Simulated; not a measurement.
# Te4Ho4, RPBE: a self-consistent calculation at fixed positions

Program: an electronic-structure code (development build), plane waves with its own PAW datasets. The cell is strained, with displaced atoms. It was generated, and needn't be a real material.

## Input

Lengths are in Å, energies in eV and positions fractional. Keys for the starting density, mixing and convergence are left out.

```yaml
crystal:
  lattice:
    - [-3.028162, -0.0068, 3.028978]
    - [3.020997, -6.066074, 3.035414]
    - [3.051769, 6.083245, 3.038985]
  atoms:
    - { symbol: Te, position: [0.986066, 0.258041, 0.750968] }
    - { symbol: Te, position: [0.997113, 0.798631, 0.285506] }
    - { symbol: Te, position: [0.504078, 0.280777, 0.235158] }
    - { symbol: Te, position: [0.535332, 0.755375, 0.751421] }
    - { symbol: Ho, position: [0.953657, 0.001519, 0.959853] }
    - { symbol: Ho, position: [0.972318, 0.478904, 0.479655] }
    - { symbol: Ho, position: [0.506391, 0.02872, 0.493637] }
    - { symbol: Ho, position: [0.546425, 0.482657, 0.994403] }
kpoints:
  mp_grid: { grid: [4, 3, 3], shift: [0.5, 0.5, 0.5] }
magnetization:
  spin_polarized: false
scf:
  occupations: { method: fermi_dirac }
  lower_state_search: "off"
hamiltonian:
  pseudopotentials: { kind: paw }
  xc: rpbe
basis:
  ecutwfc: 420
```

## Result

- Free energy: -73279.2482 eV per cell, -9159.9060 eV per atom (its zero depends on the PAW datasets)
- Energy extrapolated to zero smearing: -73277.8989 eV per cell
- Valence electrons: 148
- k-points at the start of the run: 18
- Spin: not polarised

Electrons near each atom are the smooth valence density's integral over a sphere (radii in Å: Te 1.40, Ho 1.40). The spheres may overlap, only waves up to 11 Å⁻¹ are summed, and the values aren't ionic charges.

| Atom | Electrons |
|---|---|
| Te 1 | 14.43 |
| Te 2 | 14.31 |
| Te 3 | 14.43 |
| Te 4 | 14.36 |
| Ho 5 | 19.10 |
| Ho 6 | 19.05 |
| Ho 7 | 19.08 |
| Ho 8 | 19.09 |

Long-wave Fourier components of the smooth valence density, as its integral over the cell times exp(-iG·r), in electrons:

| h k l | d, Å | Re | Im |
|---|---|---|---|
| 0 0 1 | 7.027 | -2.07 | 2.64 |
| 0 1 0 | 7.000 | 1.31 | -8.53 |
| 0 1 -1 | 6.075 | -0.65 | -4.53 |
| 0 1 1 | 4.295 | -2.30 | 3.09 |
| 1 0 0 | 4.283 | 0.00 | 17.3 |
| 0 1 -2 | 3.669 | 3.55 | -11.0 |
| 1 0 -1 | 3.660 | 0.22 | 3.17 |
| 0 2 -1 | 3.657 | -7.09 | 4.58 |
| 1 1 0 | 3.657 | 3.39 | -0.13 |
| 1 0 1 | 3.655 | -7.45 | 7.74 |
| 1 -1 0 | 3.650 | 4.14 | -3.80 |
| 0 0 2 | 3.513 | 15.9 | 16.3 |
| 1 1 -1 | 3.506 | 16.9 | 2.16 |
| 0 2 0 | 3.500 | 18.0 | 13.6 |

This state isn't known to be the ground state.
